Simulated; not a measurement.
# H6Er2O6, PBE: a self-consistent calculation at fixed positions

Program: an electronic-structure code (development build), plane waves with its own PAW datasets. The cell is a slab in vacuum. It was generated, and needn't be a real material.

## Input

Lengths are in Å, energies in eV and positions fractional. Keys for the starting density, mixing and convergence are left out.

```yaml
crystal:
  lattice:
    - [3.462372, 0.0, 0.0]
    - [-0.101653, 6.052323, 0.0]
    - [0.0, 0.0, 16.11402]
  atoms:
    - { symbol: H, position: [0.254119, 0.225118, 0.003418] }
    - { symbol: H, position: [0.747664, 0.024933, 0.038426] }
    - { symbol: H, position: [0.20118, 0.332774, 0.31395] }
    - { symbol: H, position: [0.723751, 0.367868, 0.240537] }
    - { symbol: H, position: [0.216685, 0.558224, 0.21048] }
    - { symbol: H, position: [0.739078, 0.714568, 0.255546] }
    - { symbol: Er, position: [0.243344, 0.044769, 0.177784] }
    - { symbol: Er, position: [0.734297, 0.555588, 0.068789] }
    - { symbol: O, position: [0.244389, 0.288673, 0.06404] }
    - { symbol: O, position: [0.742188, 0.933909, 0.087958] }
    - { symbol: O, position: [0.224026, 0.173823, 0.315385] }
    - { symbol: O, position: [0.717306, 0.296492, 0.185769] }
    - { symbol: O, position: [0.243173, 0.655043, 0.16049] }
    - { symbol: O, position: [0.723583, 0.888603, 0.259966] }
kpoints:
  mp_grid: { grid: [5, 3, 1], shift: [0.0, 0.0, 0.0] }
magnetization:
  spin_polarized: false
scf:
  occupations: { method: fermi_dirac }
  lower_state_search: "off"
hamiltonian:
  pseudopotentials: { kind: paw }
  xc: pbe
basis:
  ecutwfc: 420
```

## Result

- Free energy: -27676.4445 eV per cell, -1976.8889 eV per atom (its zero depends on the PAW datasets)
- Energy extrapolated to zero smearing: -27675.8180 eV per cell
- Valence electrons: 86
- k-points at the start of the run: 8
- Spin: not polarised

Electrons near each atom are the smooth valence density's integral over a sphere (radii in Å: H 0.66, Er 1.40, O 0.95). The spheres may overlap, only waves up to 11 Å⁻¹ are summed, and the values aren't ionic charges.

| Atom | Electrons |
|---|---|
| H 1 | 0.88 |
| H 2 | 1.06 |
| H 3 | 1.08 |
| H 4 | 1.02 |
| H 5 | 0.98 |
| H 6 | 0.87 |
| Er 7 | 20.07 |
| Er 8 | 20.07 |
| O 9 | 5.78 |
| O 10 | 5.88 |
| O 11 | 5.67 |
| O 12 | 5.86 |
| O 13 | 5.84 |
| O 14 | 5.67 |

Long-wave Fourier components of the smooth valence density, as its integral over the cell times exp(-iG·r), in electrons:

| h k l | d, Å | Re | Im |
|---|---|---|---|
| 0 0 1 | 16.114 | 43.9 | -60.0 |
| 0 0 2 | 8.057 | -10.5 | -45.8 |
| 0 1 0 | 6.052 | 5.70 | -5.29 |
| 0 1 1 | 5.666 | -13.1 | -10.2 |
| 0 1 -1 | 5.666 | -2.78 | 14.2 |
| 0 0 3 | 5.371 | -14.8 | -14.9 |
| 0 1 2 | 4.839 | -19.0 | 7.04 |
| 0 1 -2 | 4.839 | -24.5 | 3.13 |
| 0 0 4 | 4.029 | -6.47 | -7.72 |
| 0 1 3 | 4.017 | -8.66 | 17.7 |
| 0 1 -3 | 4.017 | -17.0 | -18.6 |
| 1 0 0 | 3.462 | -1.64 | -0.01 |
| 1 0 1 | 3.385 | -7.64 | 8.75 |
| 1 0 -1 | 3.385 | 4.14 | 7.13 |

This state isn't known to be the ground state.
